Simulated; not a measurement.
# Cu2P4Ho2, PBE: a self-consistent calculation at fixed positions

Program: an electronic-structure code (development build), plane waves with its own PAW datasets. The cell is strained, with displaced atoms. It was generated, and needn't be a real material.

## Input

Lengths are in Å, energies in eV and positions fractional. Keys for the starting density, mixing and convergence are left out.

```yaml
crystal:
  lattice:
    - [2.48447, 2.517879, -0.034971]
    - [2.551395, -2.5844, -0.05054]
    - [0.156411, -0.028306, -9.437663]
  atoms:
    - { symbol: Cu, position: [0.237527, 0.275028, 0.468958] }
    - { symbol: Cu, position: [0.772819, 0.683482, 0.470457] }
    - { symbol: P, position: [0.220149, 0.182134, 0.000383] }
    - { symbol: P, position: [0.770261, 0.791459, 0.987119] }
    - { symbol: Ho, position: [0.23378, 0.722144, 0.757747] }
    - { symbol: Ho, position: [0.78793, 0.242156, 0.251982] }
    - { symbol: P, position: [0.236015, 0.717502, 0.370934] }
    - { symbol: P, position: [0.711868, 0.226161, 0.646645] }
kpoints:
  mp_grid: { grid: [5, 5, 2], shift: [0.5, 0.5, 0.0] }
magnetization:
  spin_polarized: true
scf:
  occupations: { method: fermi_dirac }
hamiltonian:
  pseudopotentials: { kind: paw }
  xc: pbe
total_charge: 1
basis:
  ecutwfc: 420
```

## Result

- Free energy: -38928.6559 eV per cell, -4866.0820 eV per atom (its zero depends on the PAW datasets)
- Energy extrapolated to zero smearing: -38928.5701 eV per cell
- Valence electrons: 99
- k-points at the start of the run: 26
- Spin: collinear
- Total spin moment of the cell: about 0.0 μB

Electrons near each atom are the smooth valence density's integral over a sphere (radii in Å: Cu 1.40, P 1.39, Ho 1.40). The spheres may overlap, only waves up to 11 Å⁻¹ are summed, and the values aren't ionic charges. The spin moments are the program's own, from other spheres that don't overlap.

| Atom | Electrons | Spin moment, μB |
|---|---|---|
| Cu 1 | 19.82 | -0.01 |
| Cu 2 | 19.83 | -0.01 |
| P 3 | 4.66 | 0.00 |
| P 4 | 4.66 | 0.01 |
| Ho 5 | 19.00 | 3.79 |
| Ho 6 | 19.04 | -3.76 |
| P 7 | 6.68 | 0.00 |
| P 8 | 4.76 | 0.01 |

Long-wave Fourier components of the smooth valence density, as its integral over the cell times exp(-iG·r), in electrons:

| h k l | d, Å | Re | Im |
|---|---|---|---|
| 0 0 1 | 9.434 | -32.3 | -6.31 |
| 0 0 2 | 4.717 | 2.64 | 15.3 |
| 0 1 0 | 3.630 | -9.24 | -1.24 |
| 1 0 0 | 3.537 | 8.93 | -0.52 |
| 0 1 1 | 3.420 | -16.1 | 0.95 |
| 0 1 -1 | 3.357 | 35.8 | 2.86 |
| 1 0 1 | 3.333 | 22.2 | -3.71 |
| 1 0 -1 | 3.290 | -26.9 | 2.57 |
| 0 0 3 | 3.144 | -19.3 | -16.2 |
| 0 1 2 | 2.917 | -8.69 | -3.94 |
| 1 0 2 | 2.857 | 3.21 | 1.87 |
| 0 1 -2 | 2.839 | -1.31 | 3.45 |
| 1 0 -2 | 2.803 | -4.73 | -2.03 |
| 1 -1 0 | 2.550 | 1.07 | 0.14 |

This state isn't known to be the ground state. An open f shell has many self-consistent states, and a run often ends in a higher one.
